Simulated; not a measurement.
# LiAl2O6Mn, PBEsol: a self-consistent calculation at fixed positions

Program: an electronic-structure code (development build), plane waves with its own PAW datasets. The cell is a known structure type with other elements put in, then strained and with its atoms displaced. It was generated, and needn't be a real material.

## Input

Lengths are in Å, energies in eV and positions fractional. Keys for the starting density, mixing and convergence are left out.

```yaml
crystal:
  lattice:
    - [5.019397, -0.019326, 0.025169]
    - [-2.526435, 4.143486, -0.061873]
    - [0.035318, -0.079865, 6.996264]
  atoms:
    - { symbol: Li, position: [0.001596, 0.017099, 0.992409] }
    - { symbol: Al, position: [0.327585, 0.670185, 0.996071] }
    - { symbol: Al, position: [0.652335, 0.322222, 0.003553] }
    - { symbol: O, position: [0.998279, 0.654838, 0.142265] }
    - { symbol: O, position: [0.356362, 0.336529, 0.129669] }
    - { symbol: O, position: [0.643584, 0.010618, 0.122031] }
    - { symbol: O, position: [0.340008, 0.98949, 0.879362] }
    - { symbol: O, position: [0.613858, 0.632148, 0.863536] }
    - { symbol: O, position: [0.984874, 0.342666, 0.867446] }
    - { symbol: Mn, position: [0.988114, 0.995992, 0.504623], spin: 4.5 }
kpoints:
  mp_grid: { grid: [4, 4, 3], shift: [0.5, 0.5, 0.5] }
magnetization:
  spin_polarized: true
scf:
  occupations: { method: fermi_dirac }
hamiltonian:
  pseudopotentials: { kind: paw }
  xc: pbesol
total_charge: -1
basis:
  ecutwfc: 420
```

## Result

- Free energy: -8478.3851 eV per cell, -847.8385 eV per atom (its zero depends on the PAW datasets)
- Energy extrapolated to zero smearing: -8478.2747 eV per cell
- Valence electrons: 61
- k-points at the start of the run: 24
- Spin: collinear
- Total spin moment of the cell: about 2.9 μB

Electrons near each atom are the smooth valence density's integral over a sphere (radii in Å: Li 1.40, Al 1.40, O 0.95, Mn 1.40). The spheres may overlap, only waves up to 11 Å⁻¹ are summed, and the values aren't ionic charges. The spin moments are the program's own, from other spheres that don't overlap.

| Atom | Electrons | Spin moment, μB |
|---|---|---|
| Li 1 | 4.46 | 0.00 |
| Al 2 | 4.92 | 0.00 |
| Al 3 | 5.22 | 0.00 |
| O 4 | 5.62 | -0.34 |
| O 5 | 5.67 | -0.34 |
| O 6 | 5.74 | -0.32 |
| O 7 | 5.75 | -0.32 |
| O 8 | 5.66 | -0.32 |
| O 9 | 5.68 | -0.28 |
| Mn 10 | 13.38 | 4.78 |

Long-wave Fourier components of the smooth valence density, as its integral over the cell times exp(-iG·r), in electrons:

| h k l | d, Å | Re | Im |
|---|---|---|---|
| 0 0 1 | 6.995 | 17.1 | 0.43 |
| 1 -1 0 | 4.305 | 10.5 | 0.08 |
| 1 0 0 | 4.276 | 10.1 | 0.36 |
| 0 1 0 | 4.133 | 11.4 | -0.64 |
| 1 -1 1 | 3.700 | -13.7 | 0.03 |
| 1 0 -1 | 3.654 | -12.4 | -1.29 |
| 1 0 1 | 3.642 | -12.3 | -1.42 |
| 1 -1 -1 | 3.633 | -10.1 | -1.38 |
| 0 1 -1 | 3.595 | -10.1 | -1.15 |
| 0 1 1 | 3.522 | -10.2 | -1.40 |
| 0 0 2 | 3.497 | 12.1 | -0.36 |
| 1 -1 2 | 2.742 | 9.67 | 0.51 |
| 1 0 -2 | 2.712 | 9.56 | 0.83 |
| 1 0 2 | 2.702 | 10.8 | -0.11 |

This state isn't known to be the ground state.
